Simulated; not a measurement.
# Zn2Br4, PBE: a self-consistent calculation at fixed positions

Program: an electronic-structure code (development build), plane waves with its own PAW datasets. The cell is strained, with displaced atoms. It was generated, and needn't be a real material.

## Input

Lengths are in Å, energies in eV and positions fractional. Keys for the starting density, mixing and convergence are left out.

```yaml
crystal:
  lattice:
    - [6.021105, 3.419002, -0.095205]
    - [-2.021616, 3.444257, 0.000566]
    - [1.930769, 1.096679, 6.239512]
  atoms:
    - { symbol: Zn, position: [0.995651, 0.024216, 0.000428] }
    - { symbol: Zn, position: [0.504559, 0.515279, 0.001056] }
    - { symbol: Br, position: [0.242131, 0.515851, 0.747806] }
    - { symbol: Br, position: [0.76152, 0.99714, 0.744471] }
    - { symbol: Br, position: [0.242807, 0.017643, 0.240233] }
    - { symbol: Br, position: [0.747023, 0.485057, 0.252247] }
kpoints:
  mp_grid: { grid: [3, 5, 3], shift: [0.5, 0.5, 0.0] }
magnetization:
  spin_polarized: false
scf:
  occupations: { method: fermi_dirac }
  lower_state_search: "off"
hamiltonian:
  pseudopotentials: { kind: paw }
  xc: pbe
basis:
  ecutwfc: 420
```

## Result

- Free energy: -17775.1777 eV per cell, -2962.5296 eV per atom (its zero depends on the PAW datasets)
- Energy extrapolated to zero smearing: -17775.1777 eV per cell
- Valence electrons: 52
- k-points at the start of the run: 23
- Spin: not polarised

Electrons near each atom are the smooth valence density's integral over a sphere (radii in Å: Zn 1.40, Br 1.40). The spheres may overlap, only waves up to 11 Å⁻¹ are summed, and the values aren't ionic charges.

| Atom | Electrons |
|---|---|
| Zn 1 | 10.80 |
| Zn 2 | 10.73 |
| Br 3 | 5.99 |
| Br 4 | 6.00 |
| Br 5 | 6.00 |
| Br 6 | 6.00 |

Long-wave Fourier components of the smooth valence density, as its integral over the cell times exp(-iG·r), in electrons:

| h k l | d, Å | Re | Im |
|---|---|---|---|
| 1 0 0 | 6.555 | 0.87 | 0.58 |
| 0 0 1 | 6.269 | 21.5 | -0.06 |
| 1 0 1 | 5.502 | 0.06 | 0.63 |
| 0 1 0 | 3.993 | -0.06 | -0.91 |
| 1 0 -1 | 3.941 | -0.02 | -0.31 |
| 1 -1 0 | 3.431 | 17.7 | 2.18 |
| 1 1 0 | 3.390 | 18.1 | -2.17 |
| 2 0 1 | 3.387 | 17.0 | -0.10 |
| 0 1 -1 | 3.368 | 1.25 | -0.59 |
| 0 1 1 | 3.368 | -0.98 | -0.46 |
| 2 0 0 | 3.277 | 4.21 | -0.30 |
| 1 0 2 | 3.267 | -0.83 | 0.49 |
| 1 -1 1 | 3.249 | 4.29 | 1.31 |
| 1 1 1 | 3.215 | 4.33 | -2.38 |

This state isn't known to be the ground state.
